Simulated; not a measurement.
# Dy2N2, LDA: a self-consistent calculation at fixed positions

Program: an electronic-structure code (development build), plane waves with its own PAW datasets. The cell is a known structure type with other elements put in, at an estimated volume, with no exact symmetry. It was generated, and needn't be a real material.

## Input

Lengths are in Å, energies in eV and positions fractional. Keys for the starting density, mixing and convergence are left out.

```yaml
crystal:
  lattice:
    - [-0.027529, 2.592093, 2.511067]
    - [4.794002, 0.248784, 4.718292]
    - [2.502843, 2.546015, 0.01855]
  atoms:
    - { symbol: Dy, position: [0.999888, 0.0080045, 0.027379], spin: 4.91, spin_axis: [0.0, 0.0, 1.0] }
    - { symbol: "N", position: [0.554679, 0.21344, 0.513885] }
    - { symbol: Dy, position: [0.999888, 0.5080045, 0.027379], spin: 4.91, spin_axis: [0.86603, 0.0, -0.5] }
    - { symbol: "N", position: [0.554679, 0.71344, 0.513885] }
kpoints:
  mp_grid: { grid: [6, 4, 6], shift: [0.5, 0.0, 0.5] }
magnetization:
  noncollinear: true
  spin_orbit: false
scf:
  occupations: { method: gaussian, width: 0.2991 }
hamiltonian:
  pseudopotentials: { kind: paw }
  xc: lda
basis:
  ecutwfc: 420
```

## Result

The moments were held by a constraint that the input above leaves out: spin_locking {"lock_directions": true}.

- Free energy: -21535.3346 eV per cell, -5383.8337 eV per atom (its zero depends on the PAW datasets)
- Energy extrapolated to zero smearing: -21534.8992 eV per cell
- Valence electrons: 50
- k-points at the start of the run: 72
- Spin: spinor wavefunctions
- Total spin moment of the cell: about (4.3, 0.0, 2.5) μB

Electrons near each atom are the smooth valence density's integral over a sphere (radii in Å: Dy 1.40, N 1.02). The spheres may overlap, only waves up to 11 Å⁻¹ are summed, and the values aren't ionic charges. The spin moments are the program's own, under a smooth weight round each atom that overlaps its neighbours', so an atom can show some of a neighbour's spin and they needn't add up to the total.

| Atom | Electrons | Spin moment (x, y, z), μB |
|---|---|---|
| Dy 1 | 17.98 | 0.00, 0.00, 4.73 |
| N 2 | 4.79 | 0.04, 0.00, 0.10 |
| Dy 3 | 17.98 | 4.10, 0.00, -2.36 |
| N 4 | 4.79 | 0.11, 0.00, -0.02 |

Long-wave Fourier components of the smooth valence density, as its integral over the cell times exp(-iG·r), in electrons:

| h k l | d, Å | Re | Im |
|---|---|---|---|
| 1 0 0 | 2.933 | 18.3 | 2.34 |
| 1 2 1 | 2.885 | 16.8 | -6.76 |
| 0 0 1 | 2.859 | 17.2 | -3.57 |
| 0 2 0 | 2.698 | 17.4 | -5.14 |
| 1 0 1 | 2.501 | 26.7 | -6.16 |
| 0 2 1 | 2.460 | 25.8 | -3.60 |
| 1 2 0 | 2.419 | 26.4 | -1.44 |
| 2 2 1 | 1.803 | 17.3 | -4.95 |
| 1 2 2 | 1.785 | 16.3 | -6.40 |
| 1 0 -1 | 1.775 | 17.2 | 1.68 |
| 1 -2 0 | 1.724 | 15.7 | -0.73 |
| 0 2 -1 | 1.681 | 15.5 | 2.37 |
| 1 4 1 | 1.678 | 14.7 | -3.50 |
| 2 2 2 | 1.538 | 8.36 | -4.04 |

An open f shell has many self-consistent states, and a run often ends in a higher one.
